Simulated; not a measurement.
# Ge4Lu4Au4, PBE: a self-consistent calculation at fixed positions

Program: an electronic-structure code (development build), plane waves with its own PAW datasets. The cell is strained, with displaced atoms. It was generated, and needn't be a real material.

## Input

Lengths are in Å, energies in eV and positions fractional. Keys for the starting density, mixing and convergence are left out.

```yaml
crystal:
  lattice:
    - [6.398881, 3.817111, -0.126926]
    - [-2.084969, 3.733987, -4.0e-06]
    - [-0.103129, -0.05955, 7.229411]
  atoms:
    - { symbol: Ge, position: [0.168135, 0.491055, 0.287673] }
    - { symbol: Ge, position: [0.66666, 0.006718, 0.28761] }
    - { symbol: Ge, position: [0.338805, 0.003181, 0.779782] }
    - { symbol: Ge, position: [0.827302, 0.506744, 0.791682] }
    - { symbol: Lu, position: [0.002795, 0.003383, 0.994644] }
    - { symbol: Lu, position: [0.500445, 0.504611, 0.985632] }
    - { symbol: Lu, position: [0.003152, 0.988083, 0.494317] }
    - { symbol: Lu, position: [0.500924, 0.50868, 0.499693] }
    - { symbol: Au, position: [0.167832, 0.492289, 0.693639] }
    - { symbol: Au, position: [0.663447, 0.991035, 0.698323] }
    - { symbol: Au, position: [0.334659, 0.002385, 0.195544] }
    - { symbol: Au, position: [0.838234, 0.504803, 0.184915] }
kpoints:
  mp_grid: { grid: [3, 4, 3], shift: [0.0, 0.5, 0.0] }
magnetization:
  spin_polarized: false
scf:
  occupations: { method: fermi_dirac }
  lower_state_search: "off"
hamiltonian:
  pseudopotentials: { kind: paw }
  xc: pbe
basis:
  ecutwfc: 420
```

## Result

- Free energy: -128715.2138 eV per cell, -10726.2678 eV per atom (its zero depends on the PAW datasets)
- Energy extrapolated to zero smearing: -128715.1842 eV per cell
- Valence electrons: 232
- k-points at the start of the run: 18
- Spin: not polarised

Electrons near each atom are the smooth valence density's integral over a sphere (radii in Å: Ge 1.40, Lu 1.40, Au 1.40). The spheres may overlap, only waves up to 11 Å⁻¹ are summed, and the values aren't ionic charges.

| Atom | Electrons |
|---|---|
| Ge 1 | 13.23 |
| Ge 2 | 13.19 |
| Ge 3 | 13.28 |
| Ge 4 | 13.24 |
| Lu 5 | 22.93 |
| Lu 6 | 22.92 |
| Lu 7 | 22.91 |
| Lu 8 | 22.93 |
| Au 9 | 18.13 |
| Au 10 | 18.18 |
| Au 11 | 18.12 |
| Au 12 | 18.12 |

Long-wave Fourier components of the smooth valence density, as the integral over the cell of the density times exp(-iG·r), in electrons:

| h k l | d, Å | Re | Im |
|---|---|---|---|
| 1 0 0 | 7.445 | -1.01 | -0.71 |
| 0 0 1 | 7.226 | 0.78 | 2.47 |
| 1 0 -1 | 5.274 | 1.65 | 5.35 |
| 1 0 1 | 5.101 | 0.17 | -1.11 |
| 0 1 0 | 4.275 | -0.01 | 2.26 |
| 1 1 0 | 3.754 | 24.5 | -1.43 |
| 2 0 0 | 3.722 | 28.5 | -1.39 |
| 0 1 1 | 3.680 | -2.30 | -3.69 |
| 0 1 -1 | 3.678 | 0.03 | -0.15 |
| 1 -1 0 | 3.662 | 29.3 | 0.03 |
| 0 0 2 | 3.613 | -3.48 | -10.2 |
| 2 0 -1 | 3.355 | -7.75 | 23.1 |
| 1 1 -1 | 3.354 | 5.43 | -25.0 |
| 1 1 1 | 3.309 | -5.99 | -23.7 |

This state isn't known to be the ground state.
